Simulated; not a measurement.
# Ag2AsKO4Sb, r2SCAN: a self-consistent calculation at fixed positions

Program: an electronic-structure code (development build), plane waves with its own PAW datasets. The cell is a crystal's, with a point defect. It was generated, and needn't be a real material.

## Input

Lengths are in Å, energies in eV and positions fractional. Keys for the starting density, mixing and convergence are left out.

```yaml
crystal:
  lattice:
    - [-3.120624, 3.18072, 3.728862]
    - [3.184204, -3.223931, 3.817884]
    - [3.095995, 3.199302, -3.764882]
  atoms:
    - { symbol: Ag, position: [0.258239, 0.751078, 0.510982] }
    - { symbol: Ag, position: [0.748867, 0.254767, 0.501563] }
    - { symbol: As, position: [0.003962, 0.996629, 0.998688] }
    - { symbol: K, position: [0.49488, 0.496363, 0.000328] }
    - { symbol: O, position: [0.025008, 0.688467, 0.991446] }
    - { symbol: O, position: [0.301591, 0.300267, 0.327011] }
    - { symbol: O, position: [0.697378, 0.033585, 0.003493] }
    - { symbol: O, position: [0.965254, 0.967174, 0.669897] }
    - { symbol: Sb, position: [0.676578, 0.649102, 0.590463] }
kpoints:
  mp_grid: { grid: [4, 4, 4], shift: [0.5, 0.0, 0.0] }
magnetization:
  spin_polarized: false
scf:
  occupations: { method: gaussian, width: 0.0241 }
  lower_state_search: "off"
hamiltonian:
  pseudopotentials: { kind: paw }
  xc: r2scan
basis:
  ecutwfc: 500
```

## Result

- Free energy: -30376.0366 eV per cell, -3375.1152 eV per atom (its zero depends on the PAW datasets)
- Energy extrapolated to zero smearing: -30376.0361 eV per cell
- Valence electrons: 101
- k-points at the start of the run: 32
- Spin: not polarised

Electrons near each atom are the smooth valence density's integral over a sphere (radii in Å: Ag 1.40, As 1.40, K 1.40, O 0.95, Sb 1.40). The spheres may overlap, only waves up to 11 Å⁻¹ are summed, and the values aren't ionic charges.

| Atom | Electrons |
|---|---|
| Ag 1 | 18.01 |
| Ag 2 | 18.14 |
| As 3 | 16.09 |
| K 4 | 7.89 |
| O 5 | 5.65 |
| O 6 | 5.75 |
| O 7 | 5.63 |
| O 8 | 5.79 |
| Sb 9 | 14.07 |

Long-wave Fourier components of the smooth valence density, as its integral over the cell times exp(-iG·r), in electrons:

| h k l | d, Å | Re | Im |
|---|---|---|---|
| 0 1 -1 | 4.899 | 25.3 | -4.48 |
| 0 1 0 | 4.867 | 4.88 | 9.52 |
| 1 0 0 | 4.845 | 6.37 | 10.4 |
| 1 0 -1 | 4.787 | 22.8 | -7.03 |
| 1 -1 0 | 4.492 | 3.67 | -2.30 |
| 0 0 1 | 4.458 | -16.5 | 7.45 |
| 1 1 -1 | 3.773 | -15.5 | 10.9 |
| 1 -1 1 | 3.190 | 26.0 | 4.74 |
| 1 -1 -1 | 3.140 | 23.7 | -2.99 |
| 0 2 -1 | 2.918 | 36.7 | -4.34 |
| 1 1 0 | 2.886 | 34.0 | 4.50 |
| 1 1 -2 | 2.874 | 43.4 | 6.55 |
| 2 0 -1 | 2.861 | 39.1 | -4.80 |
| 1 -2 1 | 2.684 | 7.91 | 10.6 |

This state isn't known to be the ground state.
